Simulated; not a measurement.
# Ru2Sn8Mg2, PBE: a self-consistent calculation at fixed positions

Program: an electronic-structure code (development build), plane waves with its own PAW datasets. The cell is strained, with displaced atoms. It was generated, and needn't be a real material.

## Input

Lengths are in Å, energies in eV and positions fractional. Keys for the starting density, mixing and convergence are left out.

```yaml
crystal:
  lattice:
    - [-0.107265, 6.530439, -0.054749]
    - [6.751822, -0.107265, 0.206466]
    - [3.151203, 3.256952, -5.577769]
  atoms:
    - { symbol: Ru, position: [0.245082, 0.243975, 0.499989] }
    - { symbol: Ru, position: [0.760096, 0.763934, 0.498069] }
    - { symbol: Sn, position: [0.697187, 0.509973, 0.281654] }
    - { symbol: Sn, position: [0.482345, 0.023356, 0.27665] }
    - { symbol: Sn, position: [0.020818, 0.225441, 0.267484] }
    - { symbol: Sn, position: [0.18392, 0.726582, 0.268524] }
    - { symbol: Sn, position: [0.804858, 0.247666, 0.764954] }
    - { symbol: Sn, position: [0.975498, 0.799131, 0.707164] }
    - { symbol: Sn, position: [0.455039, 0.992207, 0.762753] }
    - { symbol: Sn, position: [0.335441, 0.50647, 0.706683] }
    - { symbol: Mg, position: [0.970876, 0.935446, 0.009837] }
    - { symbol: Mg, position: [0.493359, 0.534094, 0.96871] }
kpoints:
  mp_grid: { grid: [3, 3, 3], shift: [0.5, 0.0, 0.0] }
magnetization:
  spin_polarized: false
scf:
  occupations: { method: fermi_dirac }
  lower_state_search: "off"
hamiltonian:
  pseudopotentials: { kind: paw }
  xc: pbe
basis:
  ecutwfc: 420
```

## Result

- Free energy: -63798.2612 eV per cell, -5316.5218 eV per atom (its zero depends on the PAW datasets)
- Energy extrapolated to zero smearing: -63798.2024 eV per cell
- Valence electrons: 164
- k-points at the start of the run: 14
- Spin: not polarised

Electrons near each atom are the smooth valence density's integral over a sphere (radii in Å: Ru 1.40, Sn 1.40, Mg 1.40). The spheres may overlap, only waves up to 11 Å⁻¹ are summed, and the values aren't ionic charges.

| Atom | Electrons |
|---|---|
| Ru 1 | 15.24 |
| Ru 2 | 15.32 |
| Sn 3 | 12.37 |
| Sn 4 | 12.36 |
| Sn 5 | 12.32 |
| Sn 6 | 12.43 |
| Sn 7 | 12.36 |
| Sn 8 | 12.45 |
| Sn 9 | 12.36 |
| Sn 10 | 12.38 |
| Mg 11 | 9.27 |
| Mg 12 | 9.20 |

Long-wave Fourier components of the smooth valence density, as its integral over the cell times exp(-iG·r), in electrons:

| h k l | d, Å | Re | Im |
|---|---|---|---|
| 0 1 0 | 5.947 | 4.99 | 4.90 |
| 1 0 1 | 5.688 | -4.40 | -1.48 |
| 0 0 1 | 5.645 | -21.4 | 0.62 |
| 0 1 1 | 5.639 | 0.34 | 3.00 |
| 1 0 0 | 5.615 | 0.37 | -1.74 |
| 1 -1 0 | 4.765 | 17.7 | -3.64 |
| 1 1 1 | 4.617 | 12.5 | 5.92 |
| 1 -1 1 | 3.741 | -16.4 | 4.83 |
| 1 1 0 | 3.629 | -0.63 | 1.83 |
| 1 -1 -1 | 3.549 | -4.14 | -1.52 |
| 1 1 2 | 3.521 | -0.80 | 5.99 |
| 0 1 -1 | 3.374 | 1.88 | 0.26 |
| 0 2 1 | 3.370 | 18.4 | 3.98 |
| 1 0 2 | 3.282 | -2.93 | -5.07 |

This state isn't known to be the ground state.
